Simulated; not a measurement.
# WCu2S4, LC-ωPBE: a self-consistent calculation at fixed positions

Program: an electronic-structure code (development build), plane waves with its own PAW datasets. The cell matches entry 7117863 of the Crystallography Open Database, at 1.013 times its volume per atom.

## Input

Lengths are in Å, energies in eV and positions fractional. Keys for the starting density, mixing and convergence are left out.

```yaml
crystal:
  lattice:
    - [0.0, 5.467729, 0.0]
    - [5.467729, 0.0, 0.0]
    - [2.733865, 2.733865, -5.056034]
  atoms:
    - { symbol: W, position: [0.0, 0.0, 0.0] }
    - { symbol: Cu, position: [0.0, 0.5, 0.0] }
    - { symbol: Cu, position: [0.5, 0.0, 0.0] }
    - { symbol: S, position: [0.357, 0.357, 0.7622] }
    - { symbol: S, position: [0.643, 0.1192, 0.2378] }
    - { symbol: S, position: [0.8808, 0.8808, 0.7622] }
    - { symbol: S, position: [0.1192, 0.643, 0.2378] }
kpoints:
  mp_grid: { grid: [2, 2, 2], shift: [0, 0, 0] }
magnetization:
  spin_polarized: false
scf:
  occupations: { method: fermi_dirac }
hamiltonian:
  pseudopotentials: { kind: paw }
  xc: lc_wpbe
basis:
  ecutwfc: 420
```

## Result

The hybrid ran on the mesh above. Its free energy and density were then corrected to a 4×4×4 mesh, by adding the change that a PBE run showed between the two meshes.

- Free energy: -27243.0856 eV per cell, -3891.8694 eV per atom (its zero depends on the PAW datasets)
- Valence electrons: 76
- k-points at the start of the run: 4
- Spin: not polarised

Electrons near each atom are the smooth valence density's integral over a sphere (radii in Å: W 1.40, Cu 1.40, S 1.32). The spheres may overlap, only waves up to 11 Å⁻¹ are summed, and the values aren't ionic charges.

| Atom | Electrons |
|---|---|
| W 1 | 12.92 |
| Cu 2 | 18.98 |
| Cu 3 | 18.98 |
| S 4 | 5.58 |
| S 5 | 5.58 |
| S 6 | 5.58 |
| S 7 | 5.58 |

Long-wave Fourier components of the smooth valence density, as its integral over the cell times exp(-iG·r), in electrons:

| h k l | d, Å | Re | Im |
|---|---|---|---|
| 0 0 1 | 5.056 | 46.2 | 0.00 |
| 0 1 1 | 4.810 | 11.4 | 0.00 |
| 1 0 1 | 4.810 | 11.4 | 0.00 |
| 0 1 0 | 4.810 | 11.4 | 0.00 |
| 1 0 0 | 4.810 | 11.4 | 0.00 |
| 1 -1 0 | 3.866 | -22.8 | 0.00 |
| 1 1 1 | 3.866 | -22.8 | 0.00 |
| 1 1 2 | 3.071 | -22.1 | -10.8 |
| 1 -1 1 | 3.071 | -22.1 | 10.8 |
| 1 -1 -1 | 3.071 | -22.1 | -10.8 |
| 1 1 0 | 3.071 | -22.1 | 10.8 |
| 0 1 2 | 2.869 | 6.30 | 0.00 |
| 0 1 -1 | 2.869 | 6.30 | 0.00 |
| 1 0 2 | 2.869 | 6.30 | 0.00 |

This state isn't known to be the ground state.
